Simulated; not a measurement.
# Co2N4C2, LDA with spin-orbit coupling: a self-consistent calculation at fixed positions

Program: an electronic-structure code (development build), plane waves with its own PAW datasets. The cell is strained, with displaced atoms. It was generated, and needn't be a real material.

## Input

Lengths are in Å, energies in eV and positions fractional. Keys for the starting density, mixing and convergence are left out.

```yaml
crystal:
  lattice:
    - [1.596719, 2.778214, -0.022394]
    - [-1.629421, 2.797095, 0.000262]
    - [-0.066215, -0.037346, 9.344742]
  atoms:
    - { symbol: Co, position: [0.003822, 0.015368, 0.505431], spin: 3, spin_axis: [-0.00709, -0.004, 0.99997] }
    - { symbol: Co, position: [0.007299, 0.006809, 0.004633], spin: 3, spin_axis: [-0.00709, -0.004, 0.99997] }
    - { symbol: "N", position: [0.656509, 0.680664, 0.379116] }
    - { symbol: "N", position: [0.330235, 0.326126, 0.888185] }
    - { symbol: "N", position: [0.652391, 0.672476, 0.120211] }
    - { symbol: "N", position: [0.328862, 0.352052, 0.615293] }
    - { symbol: C, position: [0.669007, 0.674253, 0.249045] }
    - { symbol: C, position: [0.33966, 0.330826, 0.753351] }
kpoints:
  mp_grid: { grid: [6, 6, 2], shift: [0.5, 0.0, 0.0] }
magnetization:
  noncollinear: true
  spin_orbit: true
scf:
  occupations: { method: cold, width: 0.1304 }
hamiltonian:
  pseudopotentials: { kind: paw_fr }
  xc: lda
basis:
  ecutwfc: 420
```

## Result

- Free energy: -12104.1273 eV per cell, -1513.0159 eV per atom (its zero depends on the PAW datasets)
- Energy extrapolated to zero smearing: -12104.1143 eV per cell
- Valence electrons: 62
- k-points at the start of the run: 72
- Spin: spinor wavefunctions
- Total spin moment of the cell: about (0.0, 0.0, 0.0) μB

Electrons near each atom are the smooth valence density's integral over a sphere (radii in Å: Co 1.39, N 1.02, C 1.06). The spheres may overlap, only waves up to 11 Å⁻¹ are summed, and the values aren't ionic charges. The spin moments are the program's own, under a smooth weight round each atom that overlaps its neighbours', so an atom can show some of a neighbour's spin and they needn't add up to the total.

| Atom | Electrons | Spin moment (x, y, z), μB |
|---|---|---|
| Co 1 | 16.46 | 0.09, -0.03, 2.04 |
| Co 2 | 16.51 | -0.10, 0.04, -2.01 |
| N 3 | 5.32 | 0.01, 0.00, 0.13 |
| N 4 | 5.23 | -0.01, 0.00, -0.14 |
| N 5 | 5.38 | -0.01, 0.00, -0.16 |
| N 6 | 5.19 | 0.01, 0.00, 0.17 |
| C 7 | 5.34 | 0.00, 0.00, -0.01 |
| C 8 | 4.89 | 0.00, 0.00, 0.00 |

Long-wave Fourier components of the smooth valence density, as the integral over the cell of the density times exp(-iG·r), in electrons:

| h k l | d, Å | Re | Im |
|---|---|---|---|
| 0 0 1 | 9.344 | 0.18 | -0.24 |
| 0 0 2 | 4.672 | 25.1 | -1.79 |
| 0 0 3 | 3.115 | 0.08 | 0.72 |
| 0 1 0 | 2.806 | 16.0 | -1.27 |
| 1 1 0 | 2.787 | 15.7 | -2.52 |
| 1 0 0 | 2.778 | 15.4 | -1.07 |
| 0 1 1 | 2.694 | 10.7 | 0.11 |
| 0 1 -1 | 2.682 | -10.2 | 0.54 |
| 1 1 -1 | 2.677 | 10.1 | -0.16 |
| 1 0 -1 | 2.675 | -10.3 | -0.80 |
| 1 1 1 | 2.665 | -10.4 | 0.48 |
| 1 0 1 | 2.651 | 9.94 | 0.13 |
| 0 1 2 | 2.415 | 23.1 | -2.90 |
| 1 0 -2 | 2.405 | 23.1 | 0.11 |

This state isn't known to be the ground state.
